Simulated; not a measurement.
# EuO, LDA with spin-orbit coupling: a self-consistent calculation at fixed positions

Program: an electronic-structure code (development build), plane waves with its own PAW datasets. The cell matches entry 9008633 of the Crystallography Open Database, at 1.044 times its volume per atom.

## Input

Lengths are in Å, energies in eV and positions fractional. Keys for the starting density, mixing and convergence are left out.

```yaml
crystal:
  lattice:
    - [0.0, 2.609228, 2.609228]
    - [2.609228, 0.0, 2.609228]
    - [2.609228, 2.609228, 0.0]
  atoms:
    - { symbol: Eu, position: [0.0, 0.0, 0.0], spin: 7, spin_axis: [0.0, 0.70711, 0.70711] }
    - { symbol: O, position: [0.5, 0.5, 0.5] }
kpoints:
  mp_grid: { grid: [6, 6, 6], shift: [0.0, 0.0, 0.0] }
magnetization:
  noncollinear: true
  spin_orbit: true
scf:
  occupations: { method: cold, width: 0.0508 }
hamiltonian:
  pseudopotentials: { kind: paw_fr }
  xc: lda
basis:
  ecutwfc: 420
```

## Result

- Free energy: -9132.9851 eV per cell, -4566.4925 eV per atom (its zero depends on the PAW datasets)
- Energy extrapolated to zero smearing: -9132.9856 eV per cell
- Valence electrons: 23
- k-points at the start of the run: 46
- Spin: spinor wavefunctions
- Total spin moment of the cell: about (0.0, 4.9, 4.9) μB

Electrons near each atom are the smooth valence density's integral over a sphere (radii in Å: Eu 1.40, O 0.95). The spheres may overlap, only waves up to 11 Å⁻¹ are summed, and the values aren't ionic charges. The spin moments are the program's own, under a smooth weight round each atom that overlaps its neighbours', so an atom can show some of a neighbour's spin and they needn't add up to the total.

| Atom | Electrons | Spin moment (x, y, z), μB |
|---|---|---|
| Eu 1 | 14.84 | 0.00, 4.50, 4.50 |
| O 2 | 5.55 | 0.00, 0.02, 0.02 |

Long-wave Fourier components of the smooth valence density, as its integral over the cell times exp(-iG·r), in electrons:

| h k l | d, Å | Re | Im |
|---|---|---|---|
| 0 0 1 | 3.013 | 5.26 | 0.00 |
| 0 1 0 | 3.013 | 5.26 | 0.00 |
| 1 0 0 | 3.013 | 5.26 | 0.00 |
| 1 1 1 | 3.013 | 5.26 | 0.00 |
| 0 1 1 | 2.609 | 12.6 | 0.00 |
| 1 0 1 | 2.609 | 12.6 | 0.00 |
| 1 1 0 | 2.609 | 12.6 | 0.00 |
| 0 1 -1 | 1.845 | 7.79 | 0.00 |
| 1 0 -1 | 1.845 | 7.79 | 0.00 |
| 1 1 2 | 1.845 | 7.79 | 0.00 |
| 1 2 1 | 1.845 | 7.79 | 0.00 |
| 1 -1 0 | 1.845 | 7.79 | 0.00 |
| 2 1 1 | 1.845 | 7.79 | 0.00 |
| 0 1 2 | 1.573 | 1.81 | 0.00 |

This state isn't known to be the ground state.
